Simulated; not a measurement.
# Fe2Nb2O8, PBE: a self-consistent calculation at fixed positions

Program: an electronic-structure code (development build), plane waves with its own PAW datasets. The cell is strained, with displaced atoms. It was generated, and needn't be a real material.

## Input

Lengths are in Å, energies in eV and positions fractional. Keys for the starting density, mixing and convergence are left out.

```yaml
crystal:
  lattice:
    - [5.183739, 0.112164, -0.070319]
    - [0.125982, 5.758846, -0.120277]
    - [-0.070365, -0.099579, 4.66712]
  atoms:
    - { symbol: Fe, position: [0.243698, 0.662023, 0.502747] }
    - { symbol: Fe, position: [0.75368, 0.331659, 0.509288] }
    - { symbol: Nb, position: [0.240058, 0.188996, 0.988594] }
    - { symbol: Nb, position: [0.76477, 0.814024, 0.017032] }
    - { symbol: O, position: [0.948218, 0.110975, 0.764056] }
    - { symbol: O, position: [0.571135, 0.096853, 0.224291] }
    - { symbol: O, position: [0.070123, 0.904505, 0.249519] }
    - { symbol: O, position: [0.408457, 0.884269, 0.768775] }
    - { symbol: O, position: [0.401748, 0.340077, 0.706249] }
    - { symbol: O, position: [0.061292, 0.409465, 0.281265] }
    - { symbol: O, position: [0.590281, 0.659464, 0.269195] }
    - { symbol: O, position: [0.918807, 0.612071, 0.726599] }
kpoints:
  mp_grid: { grid: [4, 3, 4], shift: [0.5, 0.0, 0.5] }
magnetization:
  spin_polarized: false
scf:
  occupations: { method: fermi_dirac }
  lower_state_search: "off"
hamiltonian:
  pseudopotentials: { kind: paw }
  xc: pbe
basis:
  ecutwfc: 420
```

## Result

- Free energy: -22606.0346 eV per cell, -1883.8362 eV per atom (its zero depends on the PAW datasets)
- Energy extrapolated to zero smearing: -22605.8371 eV per cell
- Valence electrons: 106
- k-points at the start of the run: 24
- Spin: not polarised

Electrons near each atom are the smooth valence density's integral over a sphere (radii in Å: Fe 1.40, Nb 1.40, O 0.95). The spheres may overlap, only waves up to 11 Å⁻¹ are summed, and the values aren't ionic charges.

| Atom | Electrons |
|---|---|
| Fe 1 | 15.77 |
| Fe 2 | 15.62 |
| Nb 3 | 11.93 |
| Nb 4 | 12.04 |
| O 5 | 5.72 |
| O 6 | 5.67 |
| O 7 | 5.66 |
| O 8 | 5.64 |
| O 9 | 5.69 |
| O 10 | 5.65 |
| O 11 | 5.71 |
| O 12 | 5.69 |

Long-wave Fourier components of the smooth valence density, as its integral over the cell times exp(-iG·r), in electrons:

| h k l | d, Å | Re | Im |
|---|---|---|---|
| 0 1 0 | 5.751 | -3.73 | 0.34 |
| 1 0 0 | 5.178 | 3.77 | -0.82 |
| 0 0 1 | 4.663 | -10.3 | 0.58 |
| 1 1 0 | 3.933 | 2.24 | -0.54 |
| 1 -1 0 | 3.769 | -6.85 | -0.34 |
| 0 1 -1 | 3.697 | 18.4 | 1.32 |
| 0 1 1 | 3.551 | 26.0 | -0.29 |
| 1 0 -1 | 3.513 | -3.47 | 0.12 |
| 1 0 1 | 3.419 | 2.79 | 1.07 |
| 1 1 -1 | 3.081 | -30.7 | -2.38 |
| 1 -1 1 | 2.942 | 32.6 | 0.12 |
| 1 1 1 | 2.936 | -27.9 | 0.47 |
| 1 -1 -1 | 2.921 | 27.0 | 0.06 |
| 0 2 0 | 2.876 | -16.5 | -0.60 |

This state isn't known to be the ground state.
